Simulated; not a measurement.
# K2Sn2As2, a composed functional: a self-consistent calculation at fixed positions

Program: an electronic-structure code (development build), plane waves with its own PAW datasets. The cell is a known structure type with other elements put in, at an estimated volume, with no exact symmetry. It was generated, and needn't be a real material.

## Input

Lengths are in Å, energies in eV and positions fractional. Keys for the starting density, mixing and convergence are left out.

```yaml
crystal:
  lattice:
    - [4.121938, 0.01284384, -0.02525535]
    - [-2.04984596, 3.60122946, -0.00586379]
    - [-0.07890712, -0.06671027, 12.94879578]
  atoms:
    - { symbol: K, position: [0.338191, 0.655328, 0.022152] }
    - { symbol: K, position: [0.64369, 0.290602, 0.511483] }
    - { symbol: Sn, position: [0.015486, 0.036959, 0.290265] }
    - { symbol: Sn, position: [0.955161, 0.97907, 0.777221] }
    - { symbol: As, position: [0.338495, 0.62237, 0.661202] }
    - { symbol: As, position: [0.706252, 0.355768, 0.184931] }
kpoints:
  mp_grid: { grid: [5, 5, 2], shift: [0.5, 0.0, 0.5] }
magnetization:
  spin_polarized: false
scf:
  occupations: { method: fermi_dirac }
  lower_state_search: "off"
hamiltonian:
  pseudopotentials: { kind: paw }
  xc: { exchange: rpw86, correlation: pbe }
basis:
  ecutwfc: 420
```

## Result

- Free energy: -25037.6918 eV per cell, -4172.9486 eV per atom (its zero depends on the PAW datasets)
- Energy extrapolated to zero smearing: -25037.6908 eV per cell
- Valence electrons: 76
- k-points at the start of the run: 25
- Spin: not polarised

Electrons near each atom are the smooth valence density's integral over a sphere (radii in Å: K 1.40, Sn 1.40, As 1.40). The spheres may overlap, only waves up to 11 Å⁻¹ are summed, and the values aren't ionic charges.

| Atom | Electrons |
|---|---|
| K 1 | 7.86 |
| K 2 | 7.89 |
| Sn 3 | 12.22 |
| Sn 4 | 12.16 |
| As 5 | 14.04 |
| As 6 | 14.08 |

Long-wave Fourier components of the smooth valence density, as the integral over the cell of the density times exp(-iG·r), in electrons:

| h k l | d, Å | Re | Im |
|---|---|---|---|
| 0 0 1 | 12.948 | -3.09 | -1.34 |
| 0 0 2 | 6.474 | -22.6 | -15.4 |
| 0 0 3 | 4.316 | 2.25 | 2.59 |
| 0 1 0 | 3.607 | -1.32 | -2.79 |
| 1 0 0 | 3.588 | 2.71 | 2.55 |
| 1 -1 0 | 3.570 | 3.65 | 5.14 |
| 0 1 -1 | 3.484 | 15.8 | 3.19 |
| 1 0 -1 | 3.472 | -11.8 | 2.87 |
| 0 1 1 | 3.466 | -17.6 | 3.50 |
| 1 -1 -1 | 3.446 | 15.4 | -3.92 |
| 1 0 1 | 3.444 | 15.0 | -1.50 |
| 1 -1 1 | 3.436 | -17.4 | 4.46 |
| 0 0 4 | 3.237 | 13.5 | 1.66 |
| 0 1 -2 | 3.165 | -13.2 | -17.2 |

This state isn't known to be the ground state.
